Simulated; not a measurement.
# BiKS2, a composed functional: a self-consistent calculation at fixed positions

Program: an electronic-structure code (development build), plane waves with its own PAW datasets. The cell is a known structure type with other elements put in, at an estimated volume. It was generated, and needn't be a real material.

## Input

Lengths are in Å, energies in eV and positions fractional. Keys for the starting density, mixing and convergence are left out.

```yaml
crystal:
  lattice:
    - [4.159429, 0.0, 0.0]
    - [-2.079714, 3.602175, 0.0]
    - [-2.079714, 1.200722, 7.487346]
  atoms:
    - { symbol: Bi, position: [0.5, 0.5, 0.5] }
    - { symbol: K, position: [0.0, 0.0, 0.0] }
    - { symbol: S, position: [0.23852, 0.76148, 0.71556] }
    - { symbol: S, position: [0.76148, 0.23852, 0.28444] }
kpoints:
  mp_grid: { grid: [3, 3, 2], shift: [0, 0, 0] }
magnetization:
  spin_polarized: false
scf:
  occupations: { method: gaussian, width: 0.0398 }
hamiltonian:
  pseudopotentials: { kind: paw }
  xc: { preset: r2scan0, exx: 0.272 }
basis:
  ecutwfc: 500
```

## Result

The hybrid ran on the mesh above. Its free energy and density were then corrected to a 5×5×3 mesh, by adding the change that an r2SCAN run showed between the two meshes.

- Free energy: -15765.3401 eV per cell, -3941.3350 eV per atom (its zero depends on the PAW datasets)
- Valence electrons: 36
- k-points at the start of the run: 8
- Spin: not polarised

Electrons near each atom are the smooth valence density's integral over a sphere (radii in Å: Bi 1.40, K 1.40, S 1.32). The spheres may overlap, only waves up to 11 Å⁻¹ are summed, and the values aren't ionic charges.

| Atom | Electrons |
|---|---|
| Bi 1 | 12.50 |
| K 2 | 7.84 |
| S 3 | 5.27 |
| S 4 | 5.27 |

Long-wave Fourier components of the smooth valence density, as the integral over the cell of the density times exp(-iG·r), in electrons:

| h k l | d, Å | Re | Im |
|---|---|---|---|
| 0 0 1 | 7.487 | -7.52 | 0.00 |
| 0 0 2 | 3.744 | 8.81 | 0.00 |
| 1 0 0 | 3.557 | -2.84 | 0.00 |
| 0 1 0 | 3.557 | -2.84 | 0.00 |
| 1 -1 -1 | 3.557 | -2.84 | 0.00 |
| 0 1 1 | 3.430 | 8.01 | 0.00 |
| 1 0 -1 | 3.430 | 8.01 | 0.00 |
| 1 -1 0 | 3.430 | 8.01 | 0.00 |
| 1 0 1 | 3.032 | 18.2 | 0.00 |
| 0 1 -1 | 3.032 | 18.2 | 0.00 |
| 1 -1 -2 | 3.032 | 18.2 | 0.00 |
| 0 1 2 | 2.810 | -0.91 | 0.00 |
| 1 0 -2 | 2.810 | -0.91 | 0.00 |
| 1 -1 1 | 2.810 | -0.91 | 0.00 |

This state isn't known to be the ground state.
